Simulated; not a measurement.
# Cr6Ir2, a composed functional: a self-consistent calculation at fixed positions

Program: an electronic-structure code (development build), plane waves with its own PAW datasets. The cell is a known structure type with other elements put in, at an estimated volume. It was generated, and needn't be a real material.

## Input

Lengths are in Å, energies in eV and positions fractional. Keys for the starting density, mixing and convergence are left out.

```yaml
crystal:
  lattice:
    - [4.623441, 0.0, 0.0]
    - [0.0, 4.623441, 0.0]
    - [0.0, 0.0, 4.623441]
  atoms:
    - { symbol: Cr, position: [0.25, 0.0, 0.5] }
    - { symbol: Cr, position: [0.5, 0.75, 0.0] }
    - { symbol: Cr, position: [0.75, 0.0, 0.5] }
    - { symbol: Cr, position: [0.5, 0.25, 0.0] }
    - { symbol: Cr, position: [0.0, 0.5, 0.75] }
    - { symbol: Cr, position: [0.0, 0.5, 0.25] }
    - { symbol: Ir, position: [0.0, 0.0, 0.0] }
    - { symbol: Ir, position: [0.5, 0.5, 0.5] }
kpoints:
  mp_grid: { grid: [2, 2, 2], shift: [0, 0, 0] }
magnetization:
  spin_polarized: false
scf:
  occupations: { method: fermi_dirac }
hamiltonian:
  pseudopotentials: { kind: paw }
  xc:
    exchange: pbe
    correlation: pbe
    exx: [{ coeff: 0.323, omega: 0.54 }, { coeff: 0.128 }]
basis:
  ecutwfc: 420
```

## Result

The hybrid ran on the mesh above. Its free energy and density were then corrected to a 4×4×4 mesh, by adding the change that a PBE run showed between the two meshes.

- Free energy: -44124.4664 eV per cell, -5515.5583 eV per atom (its zero depends on the PAW datasets)
- Valence electrons: 118
- k-points at the start of the run: 4
- Spin: not polarised

Electrons near each atom are the smooth valence density's integral over a sphere (radii in Å: Cr 1.40, Ir 1.40). The spheres may overlap, only waves up to 11 Å⁻¹ are summed, and the values aren't ionic charges.

| Atom | Electrons |
|---|---|
| Cr 1 | 13.95 |
| Cr 2 | 13.95 |
| Cr 3 | 13.95 |
| Cr 4 | 13.95 |
| Cr 5 | 13.95 |
| Cr 6 | 13.95 |
| Ir 7 | 16.43 |
| Ir 8 | 16.43 |

Long-wave Fourier components of the smooth valence density, as its integral over the cell times exp(-iG·r), in electrons:

| h k l | d, Å | Re | Im |
|---|---|---|---|
| 0 1 1 | 3.269 | 1.64 | 0.00 |
| 0 1 -1 | 3.269 | 1.64 | 0.00 |
| 1 0 1 | 3.269 | 1.64 | 0.00 |
| 1 0 -1 | 3.269 | 1.64 | 0.00 |
| 1 1 0 | 3.269 | 1.64 | 0.00 |
| 1 -1 0 | 3.269 | 1.64 | 0.00 |
| 0 0 2 | 2.312 | 29.7 | 0.00 |
| 0 2 0 | 2.312 | 29.7 | 0.00 |
| 2 0 0 | 2.312 | 29.7 | 0.00 |
| 0 1 2 | 2.068 | 26.9 | 0.00 |
| 0 1 -2 | 2.068 | 26.9 | 0.00 |
| 0 2 1 | 2.068 | -26.9 | 0.00 |
| 0 2 -1 | 2.068 | -26.9 | 0.00 |
| 1 0 2 | 2.068 | -26.9 | 0.00 |

This state isn't known to be the ground state.
